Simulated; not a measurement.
# ZrF6Cs2, PBE: a self-consistent calculation at fixed positions

Program: an electronic-structure code (development build), plane waves with its own PAW datasets. The cell is strained, with displaced atoms. It was generated, and needn't be a real material.

## Input

Lengths are in Å, energies in eV and positions fractional. Keys for the starting density, mixing and convergence are left out.

```yaml
crystal:
  lattice:
    - [3.260413, 5.64629, 0.001958]
    - [-3.261063, 5.646666, 0.002697]
    - [-0.000578, 0.002101, 5.098229]
  atoms:
    - { symbol: Zr, position: [0.994654, 0.995916, 0.00883] }
    - { symbol: F, position: [0.161602, 0.673271, 0.211083] }
    - { symbol: F, position: [0.170407, 0.152405, 0.18904] }
    - { symbol: F, position: [0.69457, 0.154525, 0.19699] }
    - { symbol: F, position: [0.848245, 0.320131, 0.80247] }
    - { symbol: F, position: [0.31275, 0.860192, 0.792081] }
    - { symbol: F, position: [0.847743, 0.835495, 0.805032] }
    - { symbol: Cs, position: [0.330713, 0.340237, 0.683033] }
    - { symbol: Cs, position: [0.674662, 0.660407, 0.315096] }
kpoints:
  mp_grid: { grid: [3, 3, 4], shift: [0.0, 0.0, 0.5] }
magnetization:
  spin_polarized: false
scf:
  occupations: { method: fermi_dirac }
  lower_state_search: "off"
hamiltonian:
  pseudopotentials: { kind: paw }
  xc: pbe
basis:
  ecutwfc: 420
```

## Result

- Free energy: -20389.3319 eV per cell, -2265.4813 eV per atom (its zero depends on the PAW datasets)
- Energy extrapolated to zero smearing: -20389.3319 eV per cell
- Valence electrons: 72
- k-points at the start of the run: 18
- Spin: not polarised

Electrons near each atom are the smooth valence density's integral over a sphere (radii in Å: Zr 1.40, F 0.96, Cs 1.40). The spheres may overlap, only waves up to 11 Å⁻¹ are summed, and the values aren't ionic charges.

| Atom | Electrons |
|---|---|
| Zr 1 | 10.29 |
| F 2 | 6.70 |
| F 3 | 6.70 |
| F 4 | 6.74 |
| F 5 | 6.69 |
| F 6 | 6.69 |
| F 7 | 6.71 |
| Cs 8 | 6.69 |
| Cs 9 | 6.69 |

Long-wave Fourier components of the smooth valence density, as its integral over the cell times exp(-iG·r), in electrons:

| h k l | d, Å | Re | Im |
|---|---|---|---|
| 0 1 0 | 5.648 | 11.6 | 0.03 |
| 1 0 0 | 5.647 | 12.7 | -0.18 |
| 1 1 0 | 5.646 | 10.8 | 0.12 |
| 0 0 1 | 5.098 | 16.2 | -0.40 |
| 1 1 1 | 3.786 | 13.4 | -0.91 |
| 0 1 1 | 3.785 | 10.4 | -0.69 |
| 1 0 1 | 3.785 | 10.3 | 0.69 |
| 1 0 -1 | 3.784 | 13.2 | 0.72 |
| 0 1 -1 | 3.783 | 13.6 | -0.84 |
| 1 1 -1 | 3.783 | 7.88 | 0.79 |
| 1 -1 0 | 3.261 | 2.24 | -0.82 |
| 1 2 0 | 3.260 | 1.71 | -1.28 |
| 2 1 0 | 3.260 | 2.05 | 1.76 |
| 0 2 0 | 2.824 | -10.6 | -0.03 |

This state isn't known to be the ground state.
